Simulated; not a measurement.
# Hg2Na, PBE: a self-consistent calculation at fixed positions

Program: an electronic-structure code (development build), plane waves with its own PAW datasets. The cell is a known structure type with other elements put in, at an estimated volume. It was generated, and needn't be a real material.

## Input

Lengths are in Å, energies in eV and positions fractional. Keys for the starting density, mixing and convergence are left out.

```yaml
crystal:
  lattice:
    - [4.691216, 0.0, 0.0]
    - [-2.345608, 4.062713, 0.0]
    - [0.0, 0.0, 3.682353]
  atoms:
    - { symbol: Hg, position: [0.3333, 0.6667, 0.5] }
    - { symbol: Hg, position: [0.6666, 0.3333, 0.5] }
    - { symbol: Na, position: [0.0, 0.0, 0.0] }
kpoints:
  mp_grid: { grid: [5, 5, 5], shift: [0.0, 0.0, 0.5] }
magnetization:
  spin_polarized: false
scf:
  occupations: { method: fermi_dirac }
  lower_state_search: "off"
hamiltonian:
  pseudopotentials: { kind: paw }
  xc: pbe
basis:
  ecutwfc: 420
```

## Result

- Free energy: -29113.6800 eV per cell, -9704.5600 eV per atom (its zero depends on the PAW datasets)
- Energy extrapolated to zero smearing: -29113.6577 eV per cell
- Valence electrons: 49
- k-points at the start of the run: 27
- Spin: not polarised

Electrons near each atom are the smooth valence density's integral over a sphere (radii in Å: Hg 1.40, Na 1.40). The spheres may overlap, only waves up to 11 Å⁻¹ are summed, and the values aren't ionic charges.

| Atom | Electrons |
|---|---|
| Hg 1 | 18.69 |
| Hg 2 | 18.69 |
| Na 3 | 8.28 |

Long-wave Fourier components of the smooth valence density, as its integral over the cell times exp(-iG·r), in electrons:

| h k l | d, Å | Re | Im |
|---|---|---|---|
| 0 1 0 | 4.063 | -7.87 | 0.00 |
| 1 0 0 | 4.063 | -7.88 | 0.00 |
| 1 -1 0 | 4.063 | -7.88 | 0.00 |
| 0 0 1 | 3.682 | -21.8 | 0.00 |
| 0 1 1 | 2.728 | 17.8 | 0.00 |
| 0 1 -1 | 2.728 | 17.8 | 0.00 |
| 1 0 1 | 2.728 | 17.8 | 0.00 |
| 1 0 -1 | 2.728 | 17.8 | 0.00 |
| 1 -1 1 | 2.728 | 17.8 | 0.00 |
| 1 -1 -1 | 2.728 | 17.8 | 0.00 |
| 1 1 0 | 2.346 | 25.2 | 0.01 |
| 1 -2 0 | 2.346 | 25.2 | 0.01 |
| 2 -1 0 | 2.346 | 25.2 | 0.01 |
| 0 2 0 | 2.031 | -2.53 | 0.00 |

This state isn't known to be the ground state.
